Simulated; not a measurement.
# AgSn3, a composed functional: a self-consistent calculation at fixed positions

Program: an electronic-structure code (development build), plane waves with its own PAW datasets. The cell is a known structure type with other elements put in, at an estimated volume. It was generated, and needn't be a real material.

## Input

Lengths are in Å, energies in eV and positions fractional. Keys for the starting density, mixing and convergence are left out.

```yaml
crystal:
  lattice:
    - [5.752316, 0.0, 0.0]
    - [0.0, 5.752316, 0.0]
    - [0.0, 0.0, 5.752316]
  atoms:
    - { symbol: Ag, position: [0.0, 0.0, 0.0] }
    - { symbol: Sn, position: [0.5, 0.0, 0.5] }
    - { symbol: Sn, position: [0.0, 0.5, 0.5] }
    - { symbol: Sn, position: [0.5, 0.5, 0.0] }
kpoints:
  mp_grid: { grid: [3, 3, 3], shift: [0.0, 0.0, 0.0] }
magnetization:
  spin_polarized: false
scf:
  occupations: { method: fermi_dirac }
  lower_state_search: "off"
hamiltonian:
  pseudopotentials: { kind: paw }
  xc: { exchange: pbe, correlation: pbe }
basis:
  ecutwfc: 420
```

## Result

- Free energy: -25659.2709 eV per cell, -6414.8177 eV per atom (its zero depends on the PAW datasets)
- Energy extrapolated to zero smearing: -25659.2313 eV per cell
- Valence electrons: 61
- k-points at the start of the run: 4
- Spin: not polarised

Electrons near each atom are the smooth valence density's integral over a sphere (radii in Å: Ag 1.40, Sn 1.40). The spheres may overlap, only waves up to 11 Å⁻¹ are summed, and the values aren't ionic charges.

| Atom | Electrons |
|---|---|
| Ag 1 | 17.74 |
| Sn 2 | 11.89 |
| Sn 3 | 11.89 |
| Sn 4 | 11.89 |

Long-wave Fourier components of the smooth valence density, as its integral over the cell times exp(-iG·r), in electrons:

| h k l | d, Å | Re | Im |
|---|---|---|---|
| 0 0 1 | 5.752 | 5.10 | 0.00 |
| 0 1 0 | 5.752 | 5.10 | 0.00 |
| 1 0 0 | 5.752 | 5.10 | 0.00 |
| 0 1 1 | 4.067 | 5.07 | 0.00 |
| 0 1 -1 | 4.067 | 5.07 | 0.00 |
| 1 0 1 | 4.067 | 5.07 | 0.00 |
| 1 0 -1 | 4.067 | 5.07 | 0.00 |
| 1 1 0 | 4.067 | 5.07 | 0.00 |
| 1 -1 0 | 4.067 | 5.07 | 0.00 |
| 1 1 1 | 3.321 | 39.7 | 0.00 |
| 1 1 -1 | 3.321 | 39.7 | 0.00 |
| 1 -1 1 | 3.321 | 39.7 | 0.00 |
| 1 -1 -1 | 3.321 | 39.7 | 0.00 |
| 0 0 2 | 2.876 | 35.5 | 0.00 |

This state isn't known to be the ground state.
